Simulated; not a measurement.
# Cr2Fe4O8, PBE +U: a self-consistent calculation at fixed positions

Program: an electronic-structure code (development build), plane waves with its own PAW datasets. The cell is a known structure type with other elements put in, at an estimated volume. It was generated, and needn't be a real material.

## Input

Lengths are in Å, energies in eV and positions fractional. Keys for the starting density, mixing and convergence are left out.

```yaml
crystal:
  lattice:
    - [0.0, 3.9474852, 3.9474852]
    - [3.9474852, 0.0, 3.9474852]
    - [3.9474852, 3.9474852, 0.0]
  atoms:
    - { symbol: Cr, position: [0.125, 0.125, 0.125], spin: 3.0 }
    - { symbol: Cr, position: [0.875, 0.875, 0.875], spin: 3.0 }
    - { symbol: Fe, position: [0.5, 0.5, 0.5], spin: -4.0 }
    - { symbol: Fe, position: [0.0, 0.5, 0.5], spin: -4.0 }
    - { symbol: Fe, position: [0.5, 0.5, 0.0], spin: -4.0 }
    - { symbol: Fe, position: [0.5, 0.0, 0.5], spin: -4.0 }
    - { symbol: O, position: [0.2643, 0.2643, 0.2643] }
    - { symbol: O, position: [0.2929, 0.7357, 0.7357] }
    - { symbol: O, position: [0.2643, 0.2643, 0.7071] }
    - { symbol: O, position: [0.7357, 0.2929, 0.7357] }
    - { symbol: O, position: [0.7071, 0.2643, 0.2643] }
    - { symbol: O, position: [0.7357, 0.7357, 0.7357] }
    - { symbol: O, position: [0.2643, 0.7071, 0.2643] }
    - { symbol: O, position: [0.7357, 0.7357, 0.2929] }
kpoints:
  mp_grid: { grid: [4, 4, 4], shift: [0.0, 0.0, 0.0] }
magnetization:
  spin_polarized: true
scf:
  occupations: { method: fermi_dirac }
hamiltonian:
  pseudopotentials: { kind: paw }
  xc: pbe
  hubbard:
    projectors: all-electron-ortho-atomic
    sites:
      - { species: Cr, l: d, u_eff: 2.38 }
      - { species: Fe, l: d, u_eff: 6.08 }
      - { species: O, l: p, u_eff: 4.04 }
basis:
  ecutwfc: 420
```

## Result

- Free energy: -29183.9354 eV per cell, -2084.5668 eV per atom (its zero depends on the PAW datasets)
- Energy extrapolated to zero smearing: -29183.9163 eV per cell
- Valence electrons: 140
- k-points at the start of the run: 36 (the crystal's symmetry wasn't imposed)
- Spin: collinear
- Total spin moment of the cell: about -12.0 μB

Electrons near each atom are the smooth valence density's integral over a sphere (radii in Å: Cr 1.40, Fe 1.40, O 0.95). The spheres may overlap, only waves up to 11 Å⁻¹ are summed, and the values aren't ionic charges. The spin moments are the program's own, from other spheres that don't overlap.

| Atom | Electrons | Spin moment, μB |
|---|---|---|
| Cr 1 | 14.11 | 2.71 |
| Cr 2 | 14.11 | 2.71 |
| Fe 3 | 17.31 | -3.86 |
| Fe 4 | 17.31 | -3.86 |
| Fe 5 | 17.31 | -3.86 |
| Fe 6 | 17.31 | -3.86 |
| O 7 | 6.03 | -0.23 |
| O 8 | 6.03 | -0.22 |
| O 9 | 6.03 | -0.22 |
| O 10 | 6.03 | -0.23 |
| O 11 | 6.03 | -0.23 |
| O 12 | 6.03 | -0.22 |
| O 13 | 6.03 | -0.22 |
| O 14 | 6.03 | -0.23 |

Long-wave Fourier components of the smooth valence density, as its integral over the cell times exp(-iG·r), in electrons:

| h k l | d, Å | Re | Im |
|---|---|---|---|
| 0 1 0 | 4.558 | -16.3 | 0.01 |
| 1 0 0 | 4.558 | -16.3 | -0.01 |
| 0 0 1 | 4.558 | -16.3 | 0.01 |
| 1 1 1 | 4.558 | 16.3 | -0.01 |
| 1 -1 0 | 2.791 | 19.0 | 0.06 |
| 0 1 -1 | 2.791 | 18.9 | 0.00 |
| 1 0 -1 | 2.791 | 19.0 | 0.06 |
| 1 2 1 | 2.791 | -19.0 | 0.06 |
| 2 1 1 | 2.791 | -18.9 | 0.00 |
| 1 1 2 | 2.791 | -19.0 | 0.06 |
| 0 2 1 | 2.380 | -29.1 | 0.06 |
| 1 1 -1 | 2.380 | 29.0 | 0.07 |
| 1 2 0 | 2.380 | -29.0 | 0.07 |
| 1 -1 1 | 2.380 | 29.0 | 0.07 |

This state isn't known to be the ground state.
